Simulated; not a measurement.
# Si2DyIrS, PBE: a self-consistent calculation at fixed positions

Program: an electronic-structure code (development build), plane waves with its own PAW datasets. The cell is a crystal's, with a point defect. It was generated, and needn't be a real material.

## Input

Lengths are in Å, energies in eV and positions fractional. Keys for the starting density, mixing and convergence are left out.

```yaml
crystal:
  lattice:
    - [-0.003728, 4.185669, -0.004333]
    - [4.202705, -0.003728, -0.011898]
    - [2.114059, 2.096277, -5.118056]
  atoms:
    - { symbol: Si, position: [0.35692, 0.352384, 0.259838] }
    - { symbol: Si, position: [0.628908, 0.61696, 0.748357] }
    - { symbol: Dy, position: [0.977085, 0.984763, 0.997603] }
    - { symbol: Ir, position: [0.736992, 0.263984, 0.499445] }
    - { symbol: S, position: [0.255043, 0.757134, 0.504018] }
kpoints:
  mp_grid: { grid: [5, 5, 4], shift: [0.0, 0.0, 0.0] }
magnetization:
  spin_polarized: false
scf:
  occupations: { method: fermi_dirac }
  lower_state_search: "off"
hamiltonian:
  pseudopotentials: { kind: paw }
  xc: pbe
basis:
  ecutwfc: 420
```

## Result

- Free energy: -24712.3557 eV per cell, -4942.4711 eV per atom (its zero depends on the PAW datasets)
- Energy extrapolated to zero smearing: -24711.9542 eV per cell
- Valence electrons: 51
- k-points at the start of the run: 51
- Spin: not polarised

Electrons near each atom are the smooth valence density's integral over a sphere (radii in Å: Si 1.40, Dy 1.40, Ir 1.40, S 1.32). The spheres may overlap, only waves up to 11 Å⁻¹ are summed, and the values aren't ionic charges.

| Atom | Electrons |
|---|---|
| Si 1 | 3.62 |
| Si 2 | 3.59 |
| Dy 3 | 17.88 |
| Ir 4 | 16.16 |
| S 5 | 5.40 |

Long-wave Fourier components of the smooth valence density, as its integral over the cell times exp(-iG·r), in electrons:

| h k l | d, Å | Re | Im |
|---|---|---|---|
| 0 0 1 | 5.110 | -2.05 | 0.32 |
| 0 1 1 | 3.895 | 12.8 | 10.2 |
| 0 1 0 | 3.879 | 11.3 | -7.49 |
| 1 0 1 | 3.876 | 13.1 | -6.37 |
| 1 0 0 | 3.871 | 11.1 | 10.7 |
| 1 -1 0 | 2.968 | 2.31 | -1.24 |
| 1 1 1 | 2.963 | 1.76 | 3.72 |
| 0 1 2 | 2.654 | 11.9 | -5.09 |
| 1 0 2 | 2.645 | 11.4 | 8.55 |
| 1 0 -1 | 2.639 | 13.1 | -4.99 |
| 0 1 -1 | 2.639 | 13.2 | 7.58 |
| 1 -1 -1 | 2.570 | 21.3 | 1.84 |
| 1 1 2 | 2.569 | 21.1 | 2.75 |
| 1 -1 1 | 2.564 | 21.3 | 2.13 |

This state isn't known to be the ground state.
